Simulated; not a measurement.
# DyRu3B2, HSE06: a self-consistent calculation at fixed positions

Program: an electronic-structure code (development build), plane waves with its own PAW datasets. The cell matches entry 1510662 of the Crystallography Open Database, at 1.022 times its volume per atom.

## Input

Lengths are in Å, energies in eV and positions fractional. Keys for the starting density, mixing and convergence are left out.

```yaml
crystal:
  lattice:
    - [5.524686, 0.0, 0.0]
    - [-2.762343, 4.784519, 0.0]
    - [0.0, 0.0, 3.032786]
  atoms:
    - { symbol: Dy, position: [0.0, 0.0, 0.0] }
    - { symbol: Ru, position: [0.5, 0.0, 0.5] }
    - { symbol: Ru, position: [0.5, 0.5, 0.5] }
    - { symbol: Ru, position: [0.0, 0.5, 0.5] }
    - { symbol: B, position: [0.3333, 0.6667, 0.0] }
    - { symbol: B, position: [0.6666, 0.3333, 0.0] }
kpoints:
  mp_grid: { grid: [2, 2, 4], shift: [0, 0, 0] }
magnetization:
  spin_polarized: false
scf:
  occupations: { method: fermi_dirac, width: 0.0189 }
hamiltonian:
  pseudopotentials: { kind: paw }
  xc: hse06
basis:
  ecutwfc: 420
```

## Result

The hybrid ran on the mesh above. Its free energy and density were then corrected to a 4×4×6 mesh, by adding the change that a PBE run showed between the two meshes.

- Free energy: -28556.0036 eV per cell, -4759.3339 eV per atom (its zero depends on the PAW datasets)
- Valence electrons: 74
- Spin: not polarised

Electrons near each atom are the smooth valence density's integral over a sphere (radii in Å: Dy 1.40, Ru 1.40, B 1.15). The spheres may overlap, only waves up to 11 Å⁻¹ are summed, and the values aren't ionic charges.

| Atom | Electrons |
|---|---|
| Dy 1 | 17.90 |
| Ru 2 | 15.50 |
| Ru 3 | 15.51 |
| Ru 4 | 15.50 |
| B 5 | 3.09 |
| B 6 | 3.09 |

Long-wave Fourier components of the smooth valence density, as its integral over the cell times exp(-iG·r), in electrons:

| h k l | d, Å | Re | Im |
|---|---|---|---|
| 0 1 0 | 4.785 | 1.05 | 0.00 |
| 1 0 0 | 4.785 | 1.02 | 0.00 |
| 1 -1 0 | 4.785 | 1.02 | 0.00 |
| 0 0 1 | 3.033 | -13.8 | 0.00 |
| 1 1 0 | 2.762 | 5.13 | 0.00 |
| 1 -2 0 | 2.762 | 5.12 | 0.00 |
| 2 -1 0 | 2.762 | 5.13 | 0.00 |
| 0 1 1 | 2.562 | 18.4 | 0.00 |
| 0 1 -1 | 2.562 | 18.4 | 0.00 |
| 1 0 1 | 2.562 | 18.4 | 0.00 |
| 1 0 -1 | 2.562 | 18.4 | 0.00 |
| 1 -1 1 | 2.562 | 18.3 | 0.00 |
| 1 -1 -1 | 2.562 | 18.3 | 0.00 |
| 0 2 0 | 2.392 | 32.0 | 0.00 |

A later search on this cell and these settings reached a state 92 meV per atom lower, so the state above isn't the ground state.
